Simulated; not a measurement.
# SrZrO3K2P2Cu2, r2SCAN +U: a self-consistent calculation at fixed positions

Program: an electronic-structure code (development build), plane waves with its own PAW datasets. The cell is a stack of two films. It was generated, and needn't be a real material.

## Input

Lengths are in Å, energies in eV and positions fractional. Keys for the starting density, mixing and convergence are left out.

```yaml
crystal:
  lattice:
    - [4.147953, 0.00262, 0.053977]
    - [0.00262, 4.015471, -0.024028]
    - [0.162066, -0.072143, 12.449861]
  atoms:
    - { symbol: Sr, position: [0.302574, 0.891507, 0.236043] }
    - { symbol: Zr, position: [0.810355, 0.365975, 0.080433] }
    - { symbol: O, position: [0.83184, 0.363853, 0.227209] }
    - { symbol: O, position: [0.317522, 0.393992, 0.07319] }
    - { symbol: O, position: [0.810415, 0.873002, 0.07541] }
    - { symbol: K, position: [0.743069, 0.413216, 0.796479] }
    - { symbol: K, position: [0.26899, 0.929029, 0.610764] }
    - { symbol: P, position: [0.748475, 0.447667, 0.498313] }
    - { symbol: P, position: [0.262271, 0.921702, 0.901487] }
    - { symbol: Cu, position: [0.750664, 0.911345, 0.390117], spin: 1.0 }
    - { symbol: Cu, position: [0.272592, 0.419005, 0.388301], spin: -1.0 }
kpoints:
  mp_grid: { grid: [4, 5, 2], shift: [0.5, 0.0, 0.0] }
magnetization:
  spin_polarized: true
scf:
  occupations: { method: gaussian, width: 0.1146 }
hamiltonian:
  pseudopotentials: { kind: paw }
  xc: r2scan
  hubbard:
    projectors: all-electron-ortho-atomic
    sites: [{ species: Cu, l: d, u_eff: 3.67 }]
basis:
  ecutwfc: 500
```

## Result

- Free energy: -27324.8575 eV per cell, -2484.0780 eV per atom (its zero depends on the PAW datasets)
- Energy extrapolated to zero smearing: -27324.8493 eV per cell
- Valence electrons: 106
- k-points at the start of the run: 20
- Spin: collinear
- Total spin moment of the cell: about -2.0 μB

Electrons near each atom are the smooth valence density's integral over a sphere (radii in Å: Sr 1.40, Zr 1.40, O 0.95, K 1.40, P 1.39, Cu 1.40). The spheres may overlap, only waves up to 11 Å⁻¹ are summed, and the values aren't ionic charges. The spin moments are the program's own, from other spheres that don't overlap.

| Atom | Electrons | Spin moment, μB |
|---|---|---|
| Sr 1 | 8.09 | 0.00 |
| Zr 2 | 10.92 | 0.00 |
| O 3 | 5.75 | -0.01 |
| O 4 | 5.73 | -0.12 |
| O 5 | 5.80 | -0.09 |
| K 6 | 7.89 | -0.05 |
| K 7 | 7.88 | -0.01 |
| P 8 | 4.52 | 0.00 |
| P 9 | 4.02 | -1.15 |
| Cu 10 | 18.48 | 0.00 |
| Cu 11 | 18.41 | 0.00 |

Long-wave Fourier components of the smooth valence density, as its integral over the cell times exp(-iG·r), in electrons:

| h k l | d, Å | Re | Im |
|---|---|---|---|
| 0 0 1 | 12.446 | -11.3 | -33.6 |
| 0 0 2 | 6.223 | 5.57 | 15.1 |
| 0 0 3 | 4.149 | 8.54 | -31.8 |
| 1 0 0 | 4.147 | -0.34 | 6.30 |
| 0 1 0 | 4.015 | -4.56 | -4.70 |
| 1 0 1 | 3.965 | 6.47 | 6.11 |
| 1 0 -1 | 3.904 | 2.46 | 8.65 |
| 0 1 -1 | 3.835 | -4.08 | -7.85 |
| 0 1 1 | 3.808 | -7.32 | -4.45 |
| 1 0 2 | 3.493 | -0.53 | -3.63 |
| 1 0 -2 | 3.410 | 0.88 | 4.51 |
| 0 1 -2 | 3.392 | 1.81 | 2.50 |
| 0 1 2 | 3.356 | -1.89 | -1.28 |
| 0 0 4 | 3.111 | -27.4 | -5.50 |

This state isn't known to be the ground state.
